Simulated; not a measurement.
# Ba2Mg2F8, a composed functional: a self-consistent calculation at fixed positions

Program: an electronic-structure code (development build), plane waves with its own PAW datasets. The cell is strained, with displaced atoms. It was generated, and needn't be a real material.

## Input

Lengths are in Å, energies in eV and positions fractional. Keys for the starting density, mixing and convergence are left out.

```yaml
crystal:
  lattice:
    - [4.138595, -0.017639, 0.007073]
    - [2.100313, -7.134015, -0.103221]
    - [-0.009973, -0.085618, -5.724252]
  atoms:
    - { symbol: Ba, position: [0.860884, 0.292927, 0.455872] }
    - { symbol: Ba, position: [0.152527, 0.691386, 0.964062] }
    - { symbol: Mg, position: [0.403322, 0.169069, 0.018287] }
    - { symbol: Mg, position: [0.588785, 0.816556, 0.498188] }
    - { symbol: F, position: [0.306013, 0.396465, 0.208542] }
    - { symbol: F, position: [0.701351, 0.611053, 0.70532] }
    - { symbol: F, position: [0.31881, 0.328314, 0.722451] }
    - { symbol: F, position: [0.661977, 0.672609, 0.245141] }
    - { symbol: F, position: [0.476168, 0.053244, 0.308336] }
    - { symbol: F, position: [0.532153, 0.952917, 0.802609] }
    - { symbol: F, position: [0.887597, 0.174625, 0.023409] }
    - { symbol: F, position: [0.079306, 0.836527, 0.511708] }
kpoints:
  mp_grid: { grid: [5, 3, 3], shift: [0.0, 0.5, 0.5] }
magnetization:
  spin_polarized: false
scf:
  occupations: { method: fermi_dirac }
  lower_state_search: "off"
hamiltonian:
  pseudopotentials: { kind: paw }
  xc: { exchange: r2scan, correlation: pbesol }
basis:
  ecutwfc: 500
```

## Result

- Free energy: -22321.1092 eV per cell, -1860.0924 eV per atom (its zero depends on the PAW datasets)
- Energy extrapolated to zero smearing: -22321.1092 eV per cell
- Valence electrons: 96
- k-points at the start of the run: 23
- Spin: not polarised

Electrons near each atom are the smooth valence density's integral over a sphere (radii in Å: Ba 1.40, Mg 1.40, F 0.96). The spheres may overlap, only waves up to 11 Å⁻¹ are summed, and the values aren't ionic charges.

| Atom | Electrons |
|---|---|
| Ba 1 | 7.37 |
| Ba 2 | 7.36 |
| Mg 3 | 10.01 |
| Mg 4 | 10.31 |
| F 5 | 6.82 |
| F 6 | 6.82 |
| F 7 | 6.79 |
| F 8 | 6.83 |
| F 9 | 6.83 |
| F 10 | 6.79 |
| F 11 | 6.78 |
| F 12 | 6.78 |

Long-wave Fourier components of the smooth valence density, as its integral over the cell times exp(-iG·r), in electrons:

| h k l | d, Å | Re | Im |
|---|---|---|---|
| 0 1 0 | 7.123 | 5.65 | -0.09 |
| 0 0 1 | 5.722 | -1.37 | -1.93 |
| 0 1 1 | 4.528 | -5.02 | -14.9 |
| 0 1 -1 | 4.397 | 4.87 | -14.3 |
| 1 1 0 | 3.983 | -20.1 | 0.23 |
| 1 0 0 | 3.965 | -18.8 | 0.56 |
| 0 2 0 | 3.561 | -17.0 | -1.56 |
| 1 0 -1 | 3.277 | 0.25 | -10.1 |
| 1 1 1 | 3.277 | 1.28 | 9.18 |
| 1 1 -1 | 3.262 | 0.09 | 10.8 |
| 1 0 1 | 3.241 | -0.69 | -7.58 |
| 1 2 0 | 3.133 | 5.12 | 0.32 |
| 1 -1 0 | 3.107 | 4.66 | 1.25 |
| 0 2 1 | 3.065 | -4.33 | -19.8 |

This state isn't known to be the ground state.
